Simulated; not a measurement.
# Cs2SbAgCl5, PBE: a self-consistent calculation at fixed positions

Program: an electronic-structure code (development build), plane waves with its own PAW datasets. The cell is a crystal's, with a point defect. It was generated, and needn't be a real material.

## Input

Lengths are in Å, energies in eV and positions fractional. Keys for the starting density, mixing and convergence are left out.

```yaml
crystal:
  lattice:
    - [-0.024284, 5.430789, 5.312401]
    - [5.240561, -0.026307, 5.314424]
    - [5.212811, 5.405062, 0.001443]
  atoms:
    - { symbol: Cs, position: [0.224693, 0.245044, 0.31256] }
    - { symbol: Cs, position: [0.705278, 0.750617, 0.806096] }
    - { symbol: Sb, position: [0.963555, 0.021794, 0.98407] }
    - { symbol: Ag, position: [0.510847, 0.495352, 0.485664] }
    - { symbol: Cl, position: [0.705261, 0.295319, 0.226904] }
    - { symbol: Cl, position: [0.245519, 0.788172, 0.238332] }
    - { symbol: Cl, position: [0.269761, 0.751354, 0.708857] }
    - { symbol: Cl, position: [0.26673, 0.264812, 0.727239] }
    - { symbol: Cl, position: [0.762827, 0.763031, 0.201628] }
kpoints:
  mp_grid: { grid: [3, 3, 3], shift: [0.0, 0.5, 0.0] }
magnetization:
  spin_polarized: false
scf:
  occupations: { method: gaussian, width: 0.2266 }
  lower_state_search: "off"
hamiltonian:
  pseudopotentials: { kind: paw }
  xc: pbe
basis:
  ecutwfc: 420
```

## Result

- Free energy: -30823.7914 eV per cell, -3424.8657 eV per atom (its zero depends on the PAW datasets)
- Energy extrapolated to zero smearing: -30823.7433 eV per cell
- Valence electrons: 87
- k-points at the start of the run: 14
- Spin: not polarised

Electrons near each atom are the smooth valence density's integral over a sphere (radii in Å: Cs 1.40, Sb 1.40, Ag 1.40, Cl 1.28). The spheres may overlap, only waves up to 11 Å⁻¹ are summed, and the values aren't ionic charges.

| Atom | Electrons |
|---|---|
| Cs 1 | 6.68 |
| Cs 2 | 6.69 |
| Sb 3 | 12.84 |
| Ag 4 | 18.00 |
| Cl 5 | 6.24 |
| Cl 6 | 6.17 |
| Cl 7 | 6.20 |
| Cl 8 | 6.21 |
| Cl 9 | 6.24 |

Long-wave Fourier components of the smooth valence density, as its integral over the cell times exp(-iG·r), in electrons:

| h k l | d, Å | Re | Im |
|---|---|---|---|
| 0 1 0 | 6.171 | -4.37 | 3.91 |
| 1 0 0 | 6.168 | -7.73 | -2.56 |
| 1 1 1 | 6.131 | -5.55 | -4.71 |
| 0 0 1 | 6.128 | -3.77 | -6.00 |
| 1 0 1 | 5.431 | 32.5 | 10.3 |
| 1 1 0 | 5.313 | 22.5 | -2.28 |
| 0 1 1 | 5.239 | 22.8 | 5.68 |
| 0 1 -1 | 3.798 | 28.0 | 1.07 |
| 2 1 1 | 3.797 | 27.6 | 7.56 |
| 1 -1 0 | 3.789 | 28.8 | 0.89 |
| 1 1 2 | 3.752 | 27.0 | 0.45 |
| 1 2 1 | 3.731 | 19.3 | -0.51 |
| 1 0 -1 | 3.729 | 18.7 | 7.55 |
| 1 -1 1 | 3.267 | -8.43 | 7.46 |

This state isn't known to be the ground state.
